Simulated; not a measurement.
# Fe2K2S4, r2SCAN +U: a self-consistent calculation at fixed positions

Program: an electronic-structure code (development build), plane waves with its own PAW datasets. The cell matches entry 1008338 of the Crystallography Open Database, at 1.008 times its volume per atom.

## Input

Lengths are in Å, energies in eV and positions fractional. Keys for the starting density, mixing and convergence are left out.

```yaml
crystal:
  lattice:
    - [3.55134993, 5.66641844, 0.0]
    - [3.55134993, -5.66641844, 0.0]
    - [2.13052922, 0.0, -4.97090731]
  atoms:
    - { symbol: Fe, position: [0.99668, 0.00332, 0.75] }
    - { symbol: Fe, position: [0.00332, 0.99668, 0.25] }
    - { symbol: K, position: [0.3572, 0.6428, 0.75] }
    - { symbol: K, position: [0.6428, 0.3572, 0.25] }
    - { symbol: S, position: [0.3058, 0.0862, 0.8932] }
    - { symbol: S, position: [0.9138, 0.6942, 0.6068] }
    - { symbol: S, position: [0.6942, 0.9138, 0.1068] }
    - { symbol: S, position: [0.0862, 0.3058, 0.3932] }
kpoints:
  mp_grid: { grid: [3, 3, 4], shift: [0.5, 0.5, 0.5] }
magnetization:
  spin_polarized: true
scf:
  occupations: { method: cold, width: 0.0558 }
hamiltonian:
  pseudopotentials: { kind: paw }
  xc: r2scan
  hubbard:
    projectors: all-electron-ortho-atomic
    sites: [{ species: Fe, l: d, u_eff: 6.87 }]
basis:
  ecutwfc: 500
```

## Result

- Free energy: -15681.7140 eV per cell, -1960.2142 eV per atom (its zero depends on the PAW datasets)
- Energy extrapolated to zero smearing: -15681.7140 eV per cell
- Valence electrons: 74
- k-points at the start of the run: 18 (the crystal's symmetry wasn't imposed)
- Spin: collinear
- Total spin moment of the cell: about 0.0 μB

Electrons near each atom are the smooth valence density's integral over a sphere (radii in Å: Fe 1.40, K 1.40, S 1.32). The spheres may overlap, only waves up to 11 Å⁻¹ are summed, and the values aren't ionic charges. The spin moments are the program's own, from other spheres that don't overlap.

| Atom | Electrons | Spin moment, μB |
|---|---|---|
| Fe 1 | 15.70 | 3.76 |
| Fe 2 | 15.70 | -3.76 |
| K 3 | 7.82 | 0.00 |
| K 4 | 7.82 | 0.00 |
| S 5 | 5.47 | 0.01 |
| S 6 | 5.47 | 0.01 |
| S 7 | 5.47 | -0.01 |
| S 8 | 5.47 | -0.01 |

Long-wave Fourier components of the smooth valence density, as its integral over the cell times exp(-iG·r), in electrons:

| h k l | d, Å | Re | Im |
|---|---|---|---|
| 1 -1 0 | 5.666 | 28.8 | 0.00 |
| 0 1 0 | 5.657 | 24.2 | 0.00 |
| 1 0 0 | 5.657 | 24.2 | 0.00 |
| 0 1 1 | 4.591 | -3.95 | 0.00 |
| 1 0 1 | 4.591 | 3.95 | 0.00 |
| 1 -1 1 | 3.737 | -3.76 | 0.00 |
| 1 -1 -1 | 3.737 | 3.76 | 0.00 |
| 1 -2 0 | 3.270 | 31.1 | 0.00 |
| 2 -1 0 | 3.270 | 31.1 | 0.00 |
| 1 1 0 | 3.264 | 24.9 | 0.00 |
| 0 1 -1 | 3.228 | 15.2 | 0.00 |
| 1 0 -1 | 3.228 | -15.2 | 0.00 |
| 1 -2 -1 | 3.019 | 2.03 | 0.00 |
| 2 -1 1 | 3.019 | -2.03 | 0.00 |

This state isn't known to be the ground state.
